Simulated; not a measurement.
# MnSr, LDA: a self-consistent calculation at fixed positions

Program: an electronic-structure code (development build), plane waves with its own PAW datasets. The cell is a known structure type with other elements put in, then strained and with its atoms displaced. It was generated, and needn't be a real material.

## Input

Lengths are in Å, energies in eV and positions fractional. Keys for the starting density, mixing and convergence are left out.

```yaml
crystal:
  lattice:
    - [0.012256, 2.818075, 2.788389]
    - [2.777662, 0.002342, 2.798302]
    - [2.768152, 2.818478, 0.011853]
  atoms:
    - { symbol: Mn, position: [0.95152, 0.010504, 0.06618] }
    - { symbol: Sr, position: [0.490058, 0.534744, 0.453109] }
kpoints:
  mp_grid: { grid: [6, 6, 6], shift: [0.5, 0.0, 0.0] }
magnetization:
  spin_polarized: true
  magnetic_field: 40.22
scf:
  occupations: { method: gaussian, width: 0.0489 }
hamiltonian:
  pseudopotentials: { kind: paw }
  xc: lda
basis:
  ecutwfc: 420
```

## Result

- Free energy: -7282.2567 eV per cell, -3641.1284 eV per atom (its zero depends on the PAW datasets)
- Energy extrapolated to zero smearing: -7282.2547 eV per cell
- Valence electrons: 25
- k-points at the start of the run: 108
- Spin: collinear
- Total spin moment of the cell: about 3.2 μB

Electrons near each atom are the smooth valence density's integral over a sphere (radii in Å: Mn 1.40, Sr 1.40). The spheres may overlap, only waves up to 11 Å⁻¹ are summed, and the values aren't ionic charges. The spin moments are the program's own, from other spheres that don't overlap.

| Atom | Electrons | Spin moment, μB |
|---|---|---|
| Mn 1 | 14.36 | 3.16 |
| Sr 2 | 8.42 | -0.01 |

Long-wave Fourier components of the smooth valence density, as its integral over the cell times exp(-iG·r), in electrons:

| h k l | d, Å | Re | Im |
|---|---|---|---|
| 1 1 1 | 3.232 | 5.70 | -2.61 |
| 0 1 0 | 3.228 | 5.92 | 0.37 |
| 0 0 1 | 3.214 | 5.11 | -5.82 |
| 1 0 0 | 3.213 | 5.33 | 2.93 |
| 1 0 1 | 2.817 | 13.9 | 0.37 |
| 1 1 0 | 2.787 | 13.8 | 1.70 |
| 0 1 1 | 2.767 | 12.9 | -4.27 |
| 2 1 1 | 1.982 | 9.64 | 1.40 |
| 0 1 -1 | 1.981 | 9.00 | 1.47 |
| 1 1 2 | 1.975 | 8.21 | -3.24 |
| 1 -1 0 | 1.973 | 9.08 | 3.32 |
| 1 2 1 | 1.971 | 9.43 | -1.97 |
| 1 0 -1 | 1.956 | 7.67 | 4.38 |
| 2 1 2 | 1.696 | 4.80 | -2.45 |

This state isn't known to be the ground state.
